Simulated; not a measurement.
# S4Sb4Bi2Pd2O2, r2SCAN: a self-consistent calculation at fixed positions

Program: an electronic-structure code (development build), plane waves with its own PAW datasets. The cell is a stack of two films. It was generated, and needn't be a real material.

## Input

Lengths are in Å, energies in eV and positions fractional. Keys for the starting density, mixing and convergence are left out.

```yaml
crystal:
  lattice:
    - [3.707204, -0.012715, 0.031641]
    - [0.012715, -3.811251, 0.017486]
    - [0.173718, -0.096001, 20.291737]
  atoms:
    - { symbol: S, position: [0.162085, 0.152656, 0.045077] }
    - { symbol: S, position: [0.112068, 0.200797, 0.200406] }
    - { symbol: S, position: [0.164115, 0.109898, 0.371797] }
    - { symbol: S, position: [0.076746, 0.195117, 0.542138] }
    - { symbol: Sb, position: [0.561344, 0.684455, 0.128164] }
    - { symbol: Sb, position: [0.602153, 0.662651, 0.284071] }
    - { symbol: Sb, position: [0.67493, 0.680513, 0.454128] }
    - { symbol: Sb, position: [0.592251, 0.632125, 0.623174] }
    - { symbol: Bi, position: [0.899575, 0.300774, 0.899909] }
    - { symbol: Bi, position: [0.413241, 0.778307, 0.760969] }
    - { symbol: Pd, position: [0.891322, 0.29377, 0.701596] }
    - { symbol: Pd, position: [0.429231, 0.784916, 0.943062] }
    - { symbol: O, position: [0.902247, 0.758948, 0.83714] }
    - { symbol: O, position: [0.363293, 0.294895, 0.833773] }
kpoints:
  mp_grid: { grid: [5, 5, 1], shift: [0.5, 0.0, 0.0] }
magnetization:
  spin_polarized: false
scf:
  occupations: { method: fermi_dirac, width: 0.0314 }
  lower_state_search: "off"
hamiltonian:
  pseudopotentials: { kind: paw }
  xc: r2scan
basis:
  ecutwfc: 500
```

## Result

- Free energy: -69543.9135 eV per cell, -4967.4224 eV per atom (its zero depends on the PAW datasets)
- Energy extrapolated to zero smearing: -69543.9046 eV per cell
- Valence electrons: 162
- k-points at the start of the run: 13
- Spin: not polarised

Electrons near each atom are the smooth valence density's integral over a sphere (radii in Å: S 1.32, Sb 1.40, Bi 1.40, Pd 1.40, O 0.95). The spheres may overlap, only waves up to 11 Å⁻¹ are summed, and the values aren't ionic charges.

| Atom | Electrons |
|---|---|
| S 1 | 5.12 |
| S 2 | 5.15 |
| S 3 | 5.09 |
| S 4 | 5.10 |
| Sb 5 | 12.74 |
| Sb 6 | 12.77 |
| Sb 7 | 12.72 |
| Sb 8 | 13.10 |
| Bi 9 | 12.89 |
| Bi 10 | 12.77 |
| Pd 11 | 17.51 |
| Pd 12 | 17.27 |
| O 13 | 5.68 |
| O 14 | 5.68 |

Long-wave Fourier components of the smooth valence density, as its integral over the cell times exp(-iG·r), in electrons:

| h k l | d, Å | Re | Im |
|---|---|---|---|
| 0 0 1 | 20.289 | 10.4 | 27.9 |
| 0 0 2 | 10.144 | -12.7 | 8.80 |
| 0 0 3 | 6.763 | 0.89 | 5.34 |
| 0 0 4 | 5.072 | -6.85 | 22.1 |
| 0 0 5 | 4.058 | -22.9 | 2.83 |
| 0 1 0 | 3.811 | -17.0 | 24.1 |
| 0 1 1 | 3.752 | 19.2 | -1.25 |
| 0 1 -1 | 3.739 | -3.78 | 3.19 |
| 1 0 0 | 3.707 | -22.9 | 17.3 |
| 1 0 1 | 3.657 | -5.17 | -6.09 |
| 1 0 -1 | 3.635 | -3.23 | -24.5 |
| 0 1 2 | 3.579 | 2.51 | 12.8 |
| 0 1 -2 | 3.557 | 9.66 | -1.42 |
| 1 0 2 | 3.501 | 3.93 | -1.32 |

This state isn't known to be the ground state.
